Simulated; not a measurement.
# ScS2I, B3LYP: a self-consistent calculation at fixed positions

Program: an electronic-structure code (development build), plane waves with its own PAW datasets. The system is an isolated atom, molecule or cluster in a periodic box.

## Input

Lengths are in Å, energies in eV and positions fractional. Keys for the starting density, mixing and convergence are left out.

```yaml
crystal:
  lattice:
    - [12.938544, 0.0, 0.0]
    - [0.0, 12.938544, 0.0]
    - [0.0, 0.0, 12.938544]
  atoms:
    - { symbol: Sc, position: [0.5, 0.5, 0.5] }
    - { symbol: S, position: [0.693049613, 0.5, 0.5] }
    - { symbol: S, position: [0.403475194, 0.667185869, 0.5] }
    - { symbol: I, position: [0.386209065, 0.302908319, 0.5] }
kpoints:
  mp_grid: { grid: [1, 1, 1], shift: [0, 0, 0] }
magnetization:
  spin_polarized: false
scf:
  occupations: { method: fermi_dirac, width: 0.0288 }
hamiltonian:
  pseudopotentials: { kind: paw }
  xc: b3lyp
basis:
  ecutwfc: 420
```

## Result

- Free energy: -11483.4359 eV per cell, -2870.8590 eV per atom (its zero depends on the PAW datasets)
- Valence electrons: 40
- k-points at the start of the run: 1
- Spin: not polarised

Electrons near each atom are the smooth valence density's integral over a sphere (radii in Å: Sc 1.40, S 1.32, I 1.40). The spheres may overlap, only waves up to 11 Å⁻¹ are summed, and the values aren't ionic charges.

| Atom | Electrons |
|---|---|
| Sc 1 | 9.28 |
| S 2 | 4.98 |
| S 3 | 4.98 |
| I 4 | 15.03 |

Long-wave Fourier components of the smooth valence density, as its integral over the cell times exp(-iG·r), in electrons:

| h k l | d, Å | Re | Im |
|---|---|---|---|
| 0 0 1 | 12.938 | -38.4 | 0.00 |
| 0 1 0 | 12.938 | -24.3 | -10.5 |
| 1 0 0 | 12.938 | -29.5 | -8.69 |
| 0 1 1 | 9.149 | 23.4 | 10.3 |
| 0 1 -1 | 9.149 | 23.4 | 10.3 |
| 1 0 1 | 9.149 | 28.4 | 8.43 |
| 1 0 -1 | 9.149 | 28.4 | 8.43 |
| 1 1 0 | 9.149 | 10.8 | 7.16 |
| 1 -1 0 | 9.149 | 25.0 | -7.67 |
| 1 1 1 | 7.470 | -10.4 | -7.06 |
| 1 1 -1 | 7.470 | -10.4 | -7.06 |
| 1 -1 1 | 7.470 | -24.2 | 7.42 |
| 1 -1 -1 | 7.470 | -24.2 | 7.42 |
| 0 0 2 | 6.469 | 34.3 | 0.00 |

This state isn't known to be the ground state.
